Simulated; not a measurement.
# Pd2SnMn, r2SCAN +U with spin-orbit coupling: a self-consistent calculation at fixed positions

Program: an electronic-structure code (development build), plane waves with its own PAW datasets. The cell is strained, with displaced atoms. It was generated, and needn't be a real material.

## Input

Lengths are in Å, energies in eV and positions fractional. Keys for the starting density, mixing and convergence are left out.

```yaml
crystal:
  lattice:
    - [-0.005976, 3.235224, 3.293796]
    - [3.244583, -0.033363, 3.321184]
    - [3.201125, 3.219153, 0.010095]
  atoms:
    - { symbol: Pd, position: [0.447898, 0.613155, 0.486876], spin: 1, spin_axis: [0.70512, 0.70909, 0.00222] }
    - { symbol: Sn, position: [0.734302, 0.748431, 0.777425] }
    - { symbol: Mn, position: [0.206232, 0.288491, 0.228487], spin: 4.5, spin_axis: [0.70512, 0.70909, 0.00222] }
    - { symbol: Pd, position: [0.039023, 0.970487, 0.938279], spin: 1, spin_axis: [0.70512, 0.70909, 0.00222] }
kpoints:
  mp_grid: { grid: [5, 5, 5], shift: [0.5, 0.5, 0.0] }
magnetization:
  noncollinear: true
  spin_orbit: true
scf:
  occupations: { method: fermi_dirac, width: 0.1052 }
hamiltonian:
  pseudopotentials: { kind: paw_fr }
  xc: r2scan
  hubbard:
    projectors: all-electron-ortho-atomic
    sites:
      - { species: Mn, l: d, u_eff: 4.43 }
      - { species: Pd, l: d, u_eff: 1.86 }
basis:
  ecutwfc: 500
```

## Result

- Free energy: -23887.9922 eV per cell, -5971.9981 eV per atom (its zero depends on the PAW datasets)
- Energy extrapolated to zero smearing: -23887.9682 eV per cell
- Valence electrons: 65
- k-points at the start of the run: 125
- Spin: spinor wavefunctions
- Total spin moment of the cell: about (3.3, 3.4, 0.0) μB

Electrons near each atom are the smooth valence density's integral over a sphere (radii in Å: Pd 1.40, Sn 1.40, Mn 1.40). The spheres may overlap, only waves up to 11 Å⁻¹ are summed, and the values aren't ionic charges. The spin moments are the program's own, under a smooth weight round each atom that overlaps its neighbours', so an atom can show some of a neighbour's spin and they needn't add up to the total.

| Atom | Electrons | Spin moment (x, y, z), μB |
|---|---|---|
| Pd 1 | 17.54 | 0.04, 0.04, 0.00 |
| Sn 2 | 12.38 | -0.03, -0.03, 0.00 |
| Mn 3 | 13.95 | 3.01, 3.02, 0.01 |
| Pd 4 | 17.54 | 0.04, 0.04, 0.00 |

Eigenvalues of the Hubbard occupation matrices (spin and orbital together):

- Pd 1 4d: 0.94 0.94 0.94 0.95 0.95 0.95 0.96 0.97 0.97 0.98
- Mn 3 3d: 0.03 0.03 0.05 0.07 0.08 0.99 0.99 0.99 1.00 1.00
- Pd 4 4d: 0.93 0.94 0.95 0.95 0.95 0.96 0.96 0.96 0.97 0.98

Long-wave Fourier components of the smooth valence density, as the integral over the cell of the density times exp(-iG·r), in electrons:

| h k l | d, Å | Re | Im |
|---|---|---|---|
| 0 1 0 | 3.801 | 0.22 | 9.93 |
| 1 0 0 | 3.759 | 2.51 | -9.21 |
| 1 1 1 | 3.749 | -2.66 | 10.2 |
| 0 0 1 | 3.733 | 2.22 | 2.07 |
| 1 1 0 | 3.302 | 4.63 | -6.81 |
| 1 0 1 | 3.244 | 5.20 | 3.09 |
| 0 1 1 | 3.225 | 1.21 | 1.99 |
| 1 2 1 | 2.321 | 27.5 | -4.18 |
| 0 1 -1 | 2.320 | 29.3 | -10.3 |
| 2 1 1 | 2.308 | 31.9 | 4.88 |
| 1 -1 0 | 2.305 | 26.3 | 8.75 |
| 1 0 -1 | 2.294 | 30.3 | -0.29 |
| 1 1 2 | 2.270 | 29.2 | 4.99 |
| 1 2 0 | 1.996 | 6.13 | 9.63 |

This state isn't known to be the ground state.
